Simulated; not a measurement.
# Nd2Ti2S2O5RbCaH3, RPBE: a self-consistent calculation at fixed positions

Program: an electronic-structure code (development build), plane waves with its own PAW datasets. The cell is a stack of two films. It was generated, and needn't be a real material.

## Input

Lengths are in Å, energies in eV and positions fractional. Keys for the starting density, mixing and convergence are left out.

```yaml
crystal:
  lattice:
    - [4.212165, -0.007254, -0.00041]
    - [-0.007254, 4.188039, 0.000772]
    - [-0.001506, 0.002837, 15.379723]
  atoms:
    - { symbol: Nd, position: [0.72554, 0.194176, 0.159115] }
    - { symbol: Nd, position: [0.215686, 0.680188, 0.372896] }
    - { symbol: Ti, position: [0.710613, 0.205856, 0.481073] }
    - { symbol: Ti, position: [0.222417, 0.692729, 0.051444] }
    - { symbol: S, position: [0.724285, 0.185282, 0.326024] }
    - { symbol: S, position: [0.231266, 0.678763, 0.213662] }
    - { symbol: O, position: [0.218507, 0.197141, 0.458221] }
    - { symbol: O, position: [0.72443, 0.679666, 0.45968] }
    - { symbol: O, position: [0.721767, 0.708203, 0.074127] }
    - { symbol: O, position: [0.208639, 0.193389, 0.072436] }
    - { symbol: O, position: [0.728827, 0.178394, 0.579555] }
    - { symbol: Rb, position: [0.378709, 0.219719, 0.720931] }
    - { symbol: Ca, position: [0.873572, 0.736339, 0.896379] }
    - { symbol: H, position: [0.390266, 0.722072, 0.89733] }
    - { symbol: H, position: [0.875192, 0.216846, 0.893629] }
    - { symbol: H, position: [0.876137, 0.723267, 0.718653] }
kpoints:
  mp_grid: { grid: [4, 4, 2], shift: [0.0, 0.0, 0.5] }
magnetization:
  spin_polarized: false
scf:
  occupations: { method: fermi_dirac }
  lower_state_search: "off"
hamiltonian:
  pseudopotentials: { kind: paw }
  xc: rpbe
total_charge: 1
basis:
  ecutwfc: 420
```

## Result

- Free energy: -29508.8753 eV per cell, -1844.3047 eV per atom (its zero depends on the PAW datasets)
- Energy extrapolated to zero smearing: -29508.2727 eV per cell
- Valence electrons: 115
- k-points at the start of the run: 16
- Spin: not polarised

Electrons near each atom are the smooth valence density's integral over a sphere (radii in Å: Nd 1.40, Ti 1.40, S 1.32, O 0.95, Rb 1.40, Ca 1.40, H 0.66). The spheres may overlap, only waves up to 11 Å⁻¹ are summed, and the values aren't ionic charges.

| Atom | Electrons |
|---|---|
| Nd 1 | 11.50 |
| Nd 2 | 11.50 |
| Ti 3 | 12.67 |
| Ti 4 | 10.84 |
| S 5 | 5.45 |
| S 6 | 5.46 |
| O 7 | 5.61 |
| O 8 | 5.62 |
| O 9 | 5.63 |
| O 10 | 5.62 |
| O 11 | 5.88 |
| Rb 12 | 7.45 |
| Ca 13 | 8.49 |
| H 14 | 0.66 |
| H 15 | 0.68 |
| H 16 | 0.54 |

Long-wave Fourier components of the smooth valence density, as its integral over the cell times exp(-iG·r), in electrons:

| h k l | d, Å | Re | Im |
|---|---|---|---|
| 0 0 1 | 15.380 | -2.65 | -25.8 |
| 0 0 2 | 7.690 | 20.8 | -1.99 |
| 0 0 3 | 5.127 | -10.5 | -25.8 |
| 1 0 0 | 4.212 | 1.00 | 7.16 |
| 0 1 0 | 4.188 | 1.05 | -3.46 |
| 1 0 -1 | 4.063 | 10.3 | -7.10 |
| 1 0 1 | 4.062 | 3.96 | -9.76 |
| 0 1 1 | 4.041 | -0.41 | 21.7 |
| 0 1 -1 | 4.040 | -7.08 | 16.4 |
| 0 0 4 | 3.845 | -5.47 | 4.00 |
| 1 0 -2 | 3.695 | 0.99 | -0.61 |
| 1 0 2 | 3.694 | 6.53 | 12.9 |
| 0 1 2 | 3.679 | -15.2 | -1.47 |
| 0 1 -2 | 3.677 | 14.2 | 8.64 |

This state isn't known to be the ground state.
